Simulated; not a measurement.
# Au4Pb2P4, a composed functional: a self-consistent calculation at fixed positions

Program: an electronic-structure code (development build), plane waves with its own PAW datasets. The cell is strained, with displaced atoms. It was generated, and needn't be a real material.

## Input

Lengths are in Å, energies in eV and positions fractional. Keys for the starting density, mixing and convergence are left out.

```yaml
crystal:
  lattice:
    - [3.196284, -0.079468, -0.053195]
    - [1.737752, -5.511573, 0.073615]
    - [0.184391, 0.197727, -11.814813]
  atoms:
    - { symbol: Au, position: [0.1887, 0.548523, 0.751881] }
    - { symbol: Au, position: [0.768125, 0.457916, 0.258246] }
    - { symbol: Au, position: [0.024332, 0.008376, 0.999729] }
    - { symbol: Au, position: [0.034248, 0.976501, 0.503729] }
    - { symbol: Pb, position: [0.473593, 0.070695, 0.744629] }
    - { symbol: Pb, position: [0.492048, 0.979544, 0.241619] }
    - { symbol: P, position: [0.171217, 0.623568, 0.959245] }
    - { symbol: P, position: [0.77187, 0.410743, 0.454651] }
    - { symbol: P, position: [0.810507, 0.391537, 0.044945] }
    - { symbol: P, position: [0.162089, 0.625563, 0.549708] }
kpoints:
  mp_grid: { grid: [4, 2, 1], shift: [0, 0, 0] }
magnetization:
  spin_polarized: false
scf:
  occupations: { method: methfessel_paxton, width: 0.0323 }
hamiltonian:
  pseudopotentials: { kind: paw }
  xc:
    exchange: pbe
    correlation: pbe
    exx: { coeff: 0.323, omega: 0.106 }
basis:
  ecutwfc: 420
```

## Result

The hybrid ran on the mesh above. Its free energy and density were then corrected to a 6×4×2 mesh, by adding the change that a PBE run showed between the two meshes.

- Free energy: -79459.1759 eV per cell, -7945.9176 eV per atom (its zero depends on the PAW datasets)
- Valence electrons: 124
- k-points at the start of the run: 6
- Spin: not polarised

Electrons near each atom are the smooth valence density's integral over a sphere (radii in Å: Au 1.40, Pb 1.40, P 1.39). The spheres may overlap, only waves up to 11 Å⁻¹ are summed, and the values aren't ionic charges.

| Atom | Electrons |
|---|---|
| Au 1 | 17.97 |
| Au 2 | 17.95 |
| Au 3 | 18.30 |
| Au 4 | 18.22 |
| Pb 5 | 12.00 |
| Pb 6 | 11.95 |
| P 7 | 5.04 |
| P 8 | 4.87 |
| P 9 | 5.04 |
| P 10 | 5.49 |

Long-wave Fourier components of the smooth valence density, as its integral over the cell times exp(-iG·r), in electrons:

| h k l | d, Å | Re | Im |
|---|---|---|---|
| 0 0 1 | 11.804 | -0.40 | 0.50 |
| 0 0 2 | 5.902 | -10.2 | -0.94 |
| 0 1 0 | 5.464 | 11.4 | -0.30 |
| 0 1 -1 | 5.029 | 6.46 | -2.79 |
| 0 1 1 | 4.891 | -4.08 | -3.16 |
| 0 1 -2 | 4.084 | 30.7 | 8.22 |
| 0 1 2 | 3.939 | 31.0 | 0.33 |
| 0 0 3 | 3.935 | 1.55 | 0.84 |
| 0 1 -3 | 3.249 | -0.54 | -5.55 |
| 0 1 3 | 3.139 | -3.05 | -1.71 |
| 1 1 0 | 3.107 | 12.0 | -2.27 |
| 1 0 0 | 3.022 | 16.7 | -4.78 |
| 1 1 1 | 3.021 | -29.2 | -3.44 |
| 1 1 -1 | 2.988 | 27.7 | 1.24 |

This state isn't known to be the ground state.
